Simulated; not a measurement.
# O4Ba2Ti2, PBE: a self-consistent calculation at fixed positions

Program: an electronic-structure code (development build), plane waves with its own PAW datasets. The cell is a known structure type with other elements put in, at an estimated volume. It was generated, and needn't be a real material.

## Input

Lengths are in Å, energies in eV and positions fractional. Keys for the starting density, mixing and convergence are left out.

```yaml
crystal:
  lattice:
    - [2.90033525, 4.64761648, 0.0]
    - [2.90033525, -4.64761648, 0.0]
    - [0.0, 0.0, -4.80944792]
  atoms:
    - { symbol: O, position: [0.33, 0.17, 0.75] }
    - { symbol: O, position: [0.67, 0.83, 0.25] }
    - { symbol: O, position: [0.17, 0.33, 0.25] }
    - { symbol: O, position: [0.83, 0.67, 0.75] }
    - { symbol: Ba, position: [0.345, 0.655, 0.75] }
    - { symbol: Ba, position: [0.655, 0.345, 0.25] }
    - { symbol: Ti, position: [0.0, 0.0, 0.0] }
    - { symbol: Ti, position: [0.0, 0.0, 0.5] }
kpoints:
  mp_grid: { grid: [4, 4, 4], shift: [0.5, 0.5, 0.5] }
magnetization:
  spin_polarized: false
scf:
  occupations: { method: gaussian, width: 0.0527 }
  lower_state_search: "off"
hamiltonian:
  pseudopotentials: { kind: paw }
  xc: pbe
basis:
  ecutwfc: 420
```

## Result

- Free energy: -19177.5130 eV per cell, -2397.1891 eV per atom (its zero depends on the PAW datasets)
- Energy extrapolated to zero smearing: -19177.5110 eV per cell
- Valence electrons: 68
- k-points at the start of the run: 12
- Spin: not polarised

Electrons near each atom are the smooth valence density's integral over a sphere (radii in Å: O 0.95, Ba 1.40, Ti 1.40). The spheres may overlap, only waves up to 11 Å⁻¹ are summed, and the values aren't ionic charges.

| Atom | Electrons |
|---|---|
| O 1 | 5.68 |
| O 2 | 5.68 |
| O 3 | 5.68 |
| O 4 | 5.68 |
| Ba 5 | 7.44 |
| Ba 6 | 7.44 |
| Ti 7 | 11.66 |
| Ti 8 | 11.66 |

Long-wave Fourier components of the smooth valence density, as its integral over the cell times exp(-iG·r), in electrons:

| h k l | d, Å | Re | Im |
|---|---|---|---|
| 0 1 0 | 4.921 | 12.1 | 0.00 |
| 1 0 0 | 4.921 | 12.1 | 0.00 |
| 1 -1 0 | 4.648 | 26.0 | 0.00 |
| 0 1 1 | 3.440 | -7.00 | 0.00 |
| 0 1 -1 | 3.440 | 7.00 | 0.00 |
| 1 0 1 | 3.440 | 7.00 | 0.00 |
| 1 0 -1 | 3.440 | -7.00 | 0.00 |
| 1 -1 1 | 3.342 | 8.39 | 0.00 |
| 1 -1 -1 | 3.342 | -8.39 | 0.00 |
| 1 1 0 | 2.900 | 3.22 | 0.00 |
| 1 -2 0 | 2.733 | 19.1 | 0.00 |
| 2 -1 0 | 2.733 | 19.1 | 0.00 |
| 0 2 0 | 2.461 | 2.47 | 0.00 |
| 2 0 0 | 2.461 | 2.47 | 0.00 |

This state isn't known to be the ground state.
